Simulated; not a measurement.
# Cd2O2Cl2H2, r2SCAN: a self-consistent calculation at fixed positions

Program: an electronic-structure code (development build), plane waves with its own PAW datasets. The cell is strained, with displaced atoms. It was generated, and needn't be a real material.

## Input

Lengths are in Å, energies in eV and positions fractional. Keys for the starting density, mixing and convergence are left out.

```yaml
crystal:
  lattice:
    - [3.530548, 0.013411, 0.005763]
    - [-1.75366, 3.070346, -0.010853]
    - [0.016086, -0.025696, 9.885042]
  atoms:
    - { symbol: Cd, position: [0.324136, 0.655902, 0.009885] }
    - { symbol: Cd, position: [0.672689, 0.333896, 0.507459] }
    - { symbol: O, position: [0.999292, 0.001662, 0.087382] }
    - { symbol: O, position: [0.991568, 0.992985, 0.588824] }
    - { symbol: Cl, position: [0.33153, 0.662387, 0.346136] }
    - { symbol: Cl, position: [0.666857, 0.332798, 0.842935] }
    - { symbol: H, position: [0.999915, 0.002207, 0.179303] }
    - { symbol: H, position: [0.000591, 0.999791, 0.682243] }
kpoints:
  mp_grid: { grid: [6, 6, 2], shift: [0.0, 0.0, 0.0] }
magnetization:
  spin_polarized: false
scf:
  occupations: { method: fermi_dirac, width: 0.0281 }
  lower_state_search: "off"
hamiltonian:
  pseudopotentials: { kind: paw }
  xc: r2scan
basis:
  ecutwfc: 500
```

## Result

- Free energy: -19876.9817 eV per cell, -2484.6227 eV per atom (its zero depends on the PAW datasets)
- Energy extrapolated to zero smearing: -19876.9817 eV per cell
- Valence electrons: 68
- k-points at the start of the run: 40
- Spin: not polarised

Electrons near each atom are the smooth valence density's integral over a sphere (radii in Å: Cd 1.40, O 0.95, Cl 1.28, H 0.66). The spheres may overlap, only waves up to 11 Å⁻¹ are summed, and the values aren't ionic charges.

| Atom | Electrons |
|---|---|
| Cd 1 | 18.80 |
| Cd 2 | 18.80 |
| O 3 | 5.96 |
| O 4 | 5.94 |
| Cl 5 | 6.32 |
| Cl 6 | 6.31 |
| H 7 | 1.22 |
| H 8 | 1.17 |

Long-wave Fourier components of the smooth valence density, as its integral over the cell times exp(-iG·r), in electrons:

| h k l | d, Å | Re | Im |
|---|---|---|---|
| 0 0 1 | 9.885 | -0.09 | -0.15 |
| 0 0 2 | 4.942 | 33.4 | -4.41 |
| 0 0 3 | 3.295 | -0.04 | -0.92 |
| 0 1 0 | 3.077 | -8.00 | -0.37 |
| 1 0 0 | 3.072 | -5.91 | 0.12 |
| 1 -1 0 | 3.052 | -7.29 | 0.46 |
| 0 1 -1 | 2.942 | -6.57 | 18.7 |
| 1 0 1 | 2.934 | -6.03 | -20.3 |
| 1 0 -1 | 2.934 | 6.60 | -20.5 |
| 0 1 1 | 2.934 | 5.34 | 19.2 |
| 1 -1 1 | 2.921 | 6.67 | 19.5 |
| 1 -1 -1 | 2.912 | -5.59 | 19.3 |
| 0 1 -2 | 2.618 | -9.10 | 9.08 |
| 1 0 2 | 2.610 | -7.05 | -9.50 |

This state isn't known to be the ground state.
